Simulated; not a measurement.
# TeNi3O6, PBE: a self-consistent calculation at fixed positions

Program: an electronic-structure code (development build), plane waves with its own PAW datasets. The cell is strained, with displaced atoms. It was generated, and needn't be a real material.

## Input

Lengths are in Å, energies in eV and positions fractional. Keys for the starting density, mixing and convergence are left out.

```yaml
crystal:
  lattice:
    - [2.608978, 4.518032, 0.004164]
    - [-2.594403, 4.509618, -0.004132]
    - [-2.59181, 1.500414, 4.70179]
  atoms:
    - { symbol: Te, position: [0.753055, 0.519052, 0.14142] }
    - { symbol: Ni, position: [0.505509, 0.966851, 0.535657] }
    - { symbol: Ni, position: [0.293747, 0.531658, 0.640717] }
    - { symbol: Ni, position: [0.050669, 0.980381, 0.034979] }
    - { symbol: O, position: [0.911119, 0.422974, 0.896777] }
    - { symbol: O, position: [0.624474, 0.037943, 0.863929] }
    - { symbol: O, position: [0.286134, 0.806804, 0.889164] }
    - { symbol: O, position: [0.448342, 0.736237, 0.36973] }
    - { symbol: O, position: [0.825734, 0.046546, 0.399706] }
    - { symbol: O, position: [0.080999, 0.476505, 0.352409] }
kpoints:
  mp_grid: { grid: [4, 5, 4], shift: [0.5, 0.0, 0.5] }
magnetization:
  spin_polarized: false
scf:
  occupations: { method: fermi_dirac }
  lower_state_search: "off"
hamiltonian:
  pseudopotentials: { kind: paw }
  xc: pbe
basis:
  ecutwfc: 420
```

## Result

- Free energy: -27892.3424 eV per cell, -2789.2342 eV per atom (its zero depends on the PAW datasets)
- Energy extrapolated to zero smearing: -27892.1835 eV per cell
- Valence electrons: 106
- k-points at the start of the run: 40
- Spin: not polarised

Electrons near each atom are the smooth valence density's integral over a sphere (radii in Å: Te 1.40, Ni 1.38, O 0.95). The spheres may overlap, only waves up to 11 Å⁻¹ are summed, and the values aren't ionic charges.

| Atom | Electrons |
|---|---|
| Te 1 | 15.10 |
| Ni 2 | 17.62 |
| Ni 3 | 17.68 |
| Ni 4 | 18.92 |
| O 5 | 5.92 |
| O 6 | 5.62 |
| O 7 | 5.77 |
| O 8 | 5.63 |
| O 9 | 5.61 |
| O 10 | 5.67 |

Long-wave Fourier components of the smooth valence density, as its integral over the cell times exp(-iG·r), in electrons:

| h k l | d, Å | Re | Im |
|---|---|---|---|
| 0 0 1 | 4.706 | -1.64 | 2.14 |
| 1 0 0 | 4.303 | -3.18 | -5.58 |
| 1 1 0 | 4.299 | 5.11 | -5.57 |
| 0 1 1 | 4.286 | 2.89 | -2.06 |
| 1 1 1 | 3.803 | 4.03 | -19.5 |
| 0 1 0 | 3.800 | 5.49 | 13.0 |
| 1 0 -1 | 3.798 | 13.1 | 22.3 |
| 1 0 1 | 2.784 | 40.1 | -1.65 |
| 1 1 -1 | 2.780 | 33.2 | -15.5 |
| 0 1 2 | 2.774 | 30.3 | 14.1 |
| 2 1 0 | 2.609 | 30.4 | -15.1 |
| 1 -1 -1 | 2.602 | 28.1 | -18.0 |
| 1 2 1 | 2.601 | 33.6 | 0.48 |
| 0 1 -1 | 2.395 | 3.48 | -1.86 |

This state isn't known to be the ground state.
